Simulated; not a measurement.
# P4Sb2, LDA: a self-consistent calculation at fixed positions

Program: an electronic-structure code (development build), plane waves with its own PAW datasets. The cell is a known structure type with other elements put in, at an estimated volume. It was generated, and needn't be a real material.

## Input

Lengths are in Å, energies in eV and positions fractional. Keys for the starting density, mixing and convergence are left out.

```yaml
crystal:
  lattice:
    - [0.0, 4.0285, 0.0]
    - [4.0285, 0.0, 0.0]
    - [2.01425, 2.01425, -7.927837]
  atoms:
    - { symbol: P, position: [0.5, 0.0, 0.0] }
    - { symbol: P, position: [0.0, 0.5, 0.0] }
    - { symbol: P, position: [0.17903, 0.17903, 0.64194] }
    - { symbol: P, position: [0.82097, 0.82097, 0.35806] }
    - { symbol: Sb, position: [0.36247, 0.36247, 0.27506] }
    - { symbol: Sb, position: [0.63753, 0.63753, 0.72494] }
kpoints:
  mp_grid: { grid: [5, 5, 3], shift: [0.5, 0.5, 0.5] }
magnetization:
  spin_polarized: false
scf:
  occupations: { method: methfessel_paxton, width: 0.0188 }
  lower_state_search: "off"
hamiltonian:
  pseudopotentials: { kind: paw }
  xc: lda
basis:
  ecutwfc: 420
```

## Result

- Free energy: -15571.7182 eV per cell, -2595.2864 eV per atom (its zero depends on the PAW datasets)
- Energy extrapolated to zero smearing: -15571.7181 eV per cell
- Valence electrons: 50
- k-points at the start of the run: 24
- Spin: not polarised

Electrons near each atom are the smooth valence density's integral over a sphere (radii in Å: P 1.39, Sb 1.40). The spheres may overlap, only waves up to 11 Å⁻¹ are summed, and the values aren't ionic charges.

| Atom | Electrons |
|---|---|
| P 1 | 4.11 |
| P 2 | 4.11 |
| P 3 | 4.11 |
| P 4 | 4.11 |
| Sb 5 | 12.95 |
| Sb 6 | 12.95 |

Long-wave Fourier components of the smooth valence density, as its integral over the cell times exp(-iG·r), in electrons:

| h k l | d, Å | Re | Im |
|---|---|---|---|
| 0 0 1 | 7.928 | -1.12 | 0.00 |
| 0 0 2 | 3.964 | -16.1 | 0.00 |
| 0 1 0 | 3.904 | -11.4 | 0.00 |
| 0 1 1 | 3.904 | -11.4 | 0.00 |
| 1 0 0 | 3.904 | -11.4 | 0.00 |
| 1 0 1 | 3.904 | -11.4 | 0.00 |
| 0 1 2 | 3.204 | 12.0 | 0.00 |
| 0 1 -1 | 3.204 | 12.0 | 0.00 |
| 1 0 2 | 3.204 | 12.0 | 0.00 |
| 1 0 -1 | 3.204 | 12.0 | 0.00 |
| 1 1 1 | 2.849 | 16.9 | 0.00 |
| 1 -1 0 | 2.849 | 16.8 | 0.00 |
| 1 1 0 | 2.681 | -6.61 | 0.00 |
| 1 1 2 | 2.681 | -6.61 | 0.00 |

This state isn't known to be the ground state.
